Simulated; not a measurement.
# La2In2Se4O2, a composed functional: a self-consistent calculation at fixed positions

Program: an electronic-structure code (development build), plane waves with its own PAW datasets. The cell is a known structure type with other elements put in, at an estimated volume, with no exact symmetry. It was generated, and needn't be a real material.

## Input

Lengths are in Å, energies in eV and positions fractional. Keys for the starting density, mixing and convergence are left out.

```yaml
crystal:
  lattice:
    - [4.09295822, -0.0829665, 0.00320207]
    - [-0.08261352, 4.06353784, -0.04297505]
    - [0.00995007, -0.13410753, 12.96090879]
  atoms:
    - { symbol: La, position: [0.268945, 0.222412, 0.091399] }
    - { symbol: La, position: [0.773215, 0.819907, 0.898548] }
    - { symbol: In, position: [0.230904, 0.272346, 0.611339] }
    - { symbol: In, position: [0.788672, 0.772836, 0.409491] }
    - { symbol: Se, position: [0.236543, 0.290654, 0.419221] }
    - { symbol: Se, position: [0.726755, 0.741217, 0.564917] }
    - { symbol: Se, position: [0.232829, 0.266184, 0.798973] }
    - { symbol: Se, position: [0.734012, 0.742688, 0.203913] }
    - { symbol: O, position: [0.774653, 0.24915, 0.000819] }
    - { symbol: O, position: [0.235122, 0.711497, 0.988222] }
kpoints:
  mp_grid: { grid: [5, 5, 2], shift: [0.0, 0.0, 0.0] }
magnetization:
  spin_polarized: false
scf:
  occupations: { method: fermi_dirac, width: 0.0119 }
  lower_state_search: "off"
hamiltonian:
  pseudopotentials: { kind: paw }
  xc: { exchange: { rpw86: 0.89, rpbe: 0.11 }, correlation: lyp }
basis:
  ecutwfc: 420
```

## Result

- Free energy: -47021.9071 eV per cell, -4702.1907 eV per atom (its zero depends on the PAW datasets)
- Energy extrapolated to zero smearing: -47021.9071 eV per cell
- Valence electrons: 124
- k-points at the start of the run: 26
- Spin: not polarised

Electrons near each atom are the smooth valence density's integral over a sphere (radii in Å: La 1.40, In 1.40, Se 1.40, O 0.95). The spheres may overlap, only waves up to 11 Å⁻¹ are summed, and the values aren't ionic charges.

| Atom | Electrons |
|---|---|
| La 1 | 8.27 |
| La 2 | 8.38 |
| In 3 | 11.56 |
| In 4 | 11.97 |
| Se 5 | 15.19 |
| Se 6 | 15.65 |
| Se 7 | 15.21 |
| Se 8 | 15.08 |
| O 9 | 5.77 |
| O 10 | 5.73 |

Long-wave Fourier components of the smooth valence density, as its integral over the cell times exp(-iG·r), in electrons:

| h k l | d, Å | Re | Im |
|---|---|---|---|
| 0 0 1 | 12.959 | -10.1 | 0.74 |
| 0 0 2 | 6.479 | 17.5 | 2.50 |
| 0 0 3 | 4.320 | -12.1 | -0.56 |
| 1 0 0 | 4.090 | 4.16 | -0.29 |
| 0 1 0 | 4.060 | -3.39 | -0.13 |
| 1 0 1 | 3.902 | 17.0 | 0.26 |
| 1 0 -1 | 3.900 | -17.9 | -3.16 |
| 0 1 -1 | 3.898 | -12.9 | -2.41 |
| 0 1 1 | 3.852 | 21.4 | -2.54 |
| 0 1 -2 | 3.473 | -6.85 | 2.12 |
| 1 0 2 | 3.460 | 9.35 | 8.64 |
| 1 0 -2 | 3.457 | -6.30 | -2.67 |
| 0 1 2 | 3.409 | 6.02 | 3.77 |
| 0 0 4 | 3.240 | -7.37 | 2.34 |

This state isn't known to be the ground state.
